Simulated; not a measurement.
# Hf2Ge4, HSE06: a self-consistent calculation at fixed positions

Program: an electronic-structure code (development build), plane waves with its own PAW datasets. The cell is strained, with displaced atoms. It was generated, and needn't be a real material.

## Input

Lengths are in Å, energies in eV and positions fractional. Keys for the starting density, mixing and convergence are left out.

```yaml
crystal:
  lattice:
    - [3.844919, 0.036243, 0.014135]
    - [1.851197, -7.378774, 0.050823]
    - [-0.014003, 0.022046, -3.881334]
  atoms:
    - { symbol: Hf, position: [0.109458, 0.826785, 0.789361] }
    - { symbol: Hf, position: [0.923581, 0.215242, 0.246338] }
    - { symbol: Ge, position: [0.670376, 0.504549, 0.770338] }
    - { symbol: Ge, position: [0.256869, 0.521386, 0.284558] }
    - { symbol: Ge, position: [0.451054, 0.121447, 0.767308] }
    - { symbol: Ge, position: [0.544908, 0.887603, 0.233729] }
kpoints:
  mp_grid: { grid: [3, 2, 3], shift: [0, 0, 0] }
magnetization:
  spin_polarized: false
scf:
  occupations: { method: gaussian, width: 0.0185 }
hamiltonian:
  pseudopotentials: { kind: paw }
  xc: hse06
basis:
  ecutwfc: 420
```

## Result

The hybrid ran on the mesh above. Its free energy and density were then corrected to a 5×3×5 mesh, by adding the change that a PBE run showed between the two meshes.

- Free energy: -48628.7687 eV per cell, -8104.7948 eV per atom (its zero depends on the PAW datasets)
- Valence electrons: 108
- k-points at the start of the run: 10
- Spin: not polarised

Electrons near each atom are the smooth valence density's integral over a sphere (radii in Å: Hf 1.40, Ge 1.40). The spheres may overlap, only waves up to 11 Å⁻¹ are summed, and the values aren't ionic charges.

| Atom | Electrons |
|---|---|
| Hf 1 | 24.01 |
| Hf 2 | 23.89 |
| Ge 3 | 13.04 |
| Ge 4 | 13.03 |
| Ge 5 | 13.23 |
| Ge 6 | 13.24 |

Long-wave Fourier components of the smooth valence density, as its integral over the cell times exp(-iG·r), in electrons:

| h k l | d, Å | Re | Im |
|---|---|---|---|
| 0 1 0 | 7.396 | 9.73 | -0.61 |
| 0 0 1 | 3.881 | 6.78 | -0.43 |
| 1 0 0 | 3.738 | 6.30 | -5.04 |
| 1 1 0 | 3.704 | 17.9 | -6.06 |
| 0 2 0 | 3.698 | -5.62 | 4.23 |
| 0 1 -1 | 3.453 | 24.4 | -0.46 |
| 0 1 1 | 3.420 | -14.7 | 7.07 |
| 1 -1 0 | 3.060 | -14.1 | 0.64 |
| 1 2 0 | 3.004 | -23.6 | 3.44 |
| 1 0 -1 | 2.698 | -4.70 | 6.68 |
| 1 1 -1 | 2.693 | 11.6 | -8.34 |
| 0 2 -1 | 2.693 | 0.31 | -1.58 |
| 1 0 1 | 2.687 | 6.84 | -5.48 |
| 1 1 1 | 2.666 | -6.85 | 4.95 |

This state isn't known to be the ground state.
